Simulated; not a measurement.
# Mg4O4N, a composed functional: a self-consistent calculation at fixed positions

Program: an electronic-structure code (development build), plane waves with its own PAW datasets. The cell is a crystal's, with a point defect. It was generated, and needn't be a real material.

## Input

Lengths are in Å, energies in eV and positions fractional. Keys for the starting density, mixing and convergence are left out.

```yaml
crystal:
  lattice:
    - [-2.166216, 2.287858, 4.513055]
    - [2.344057, -2.152584, 4.534339]
    - [2.315288, 2.280372, 0.078279]
  atoms:
    - { symbol: Mg, position: [0.007683, 0.002324, 0.990426] }
    - { symbol: Mg, position: [0.992323, 0.516788, 0.460805] }
    - { symbol: Mg, position: [0.494375, 0.995767, 0.486532] }
    - { symbol: Mg, position: [0.459832, 0.508268, 0.023597] }
    - { symbol: O, position: [0.251293, 0.24683, 0.989772] }
    - { symbol: O, position: [0.275905, 0.744242, 0.486368] }
    - { symbol: O, position: [0.745316, 0.260163, 0.52877] }
    - { symbol: O, position: [0.749315, 0.738275, 0.981319] }
    - { symbol: "N", position: [0.360507, 0.390587, 0.485363] }
kpoints:
  mp_grid: { grid: [4, 4, 6], shift: [0.5, 0.0, 0.5] }
magnetization:
  spin_polarized: false
scf:
  occupations: { method: fermi_dirac, width: 0.0318 }
  lower_state_search: "off"
hamiltonian:
  pseudopotentials: { kind: paw }
  xc: { exchange: r2scan, correlation: pbe }
basis:
  ecutwfc: 500
```

## Result

- Free energy: -10365.3684 eV per cell, -1151.7076 eV per atom (its zero depends on the PAW datasets)
- Energy extrapolated to zero smearing: -10365.3595 eV per cell
- Valence electrons: 69
- k-points at the start of the run: 48
- Spin: not polarised

Electrons near each atom are the smooth valence density's integral over a sphere (radii in Å: Mg 1.40, O 0.95, N 1.02). The spheres may overlap, only waves up to 11 Å⁻¹ are summed, and the values aren't ionic charges.

| Atom | Electrons |
|---|---|
| Mg 1 | 9.02 |
| Mg 2 | 9.52 |
| Mg 3 | 9.29 |
| Mg 4 | 10.15 |
| O 5 | 5.66 |
| O 6 | 5.72 |
| O 7 | 5.65 |
| O 8 | 5.69 |
| N 9 | 4.95 |

Long-wave Fourier components of the smooth valence density, as its integral over the cell times exp(-iG·r), in electrons:

| h k l | d, Å | Re | Im |
|---|---|---|---|
| 0 1 0 | 5.199 | -4.31 | -1.48 |
| 1 0 0 | 5.169 | -3.72 | -5.65 |
| 1 1 0 | 4.520 | -0.20 | 3.98 |
| 0 0 1 | 3.247 | -3.42 | -2.11 |
| 1 -1 0 | 3.164 | 3.42 | 1.53 |
| 0 1 1 | 2.805 | 3.50 | 4.14 |
| 1 0 1 | 2.768 | 1.33 | 0.98 |
| 1 0 -1 | 2.731 | 4.94 | -0.19 |
| 1 2 0 | 2.727 | 2.54 | -5.87 |
| 2 1 0 | 2.714 | 2.15 | -4.90 |
| 0 1 -1 | 2.705 | 1.52 | -1.37 |
| 1 1 1 | 2.699 | 10.5 | -0.58 |
| 0 2 0 | 2.600 | 10.8 | 0.59 |
| 2 0 0 | 2.585 | 9.03 | 7.73 |

This state isn't known to be the ground state.
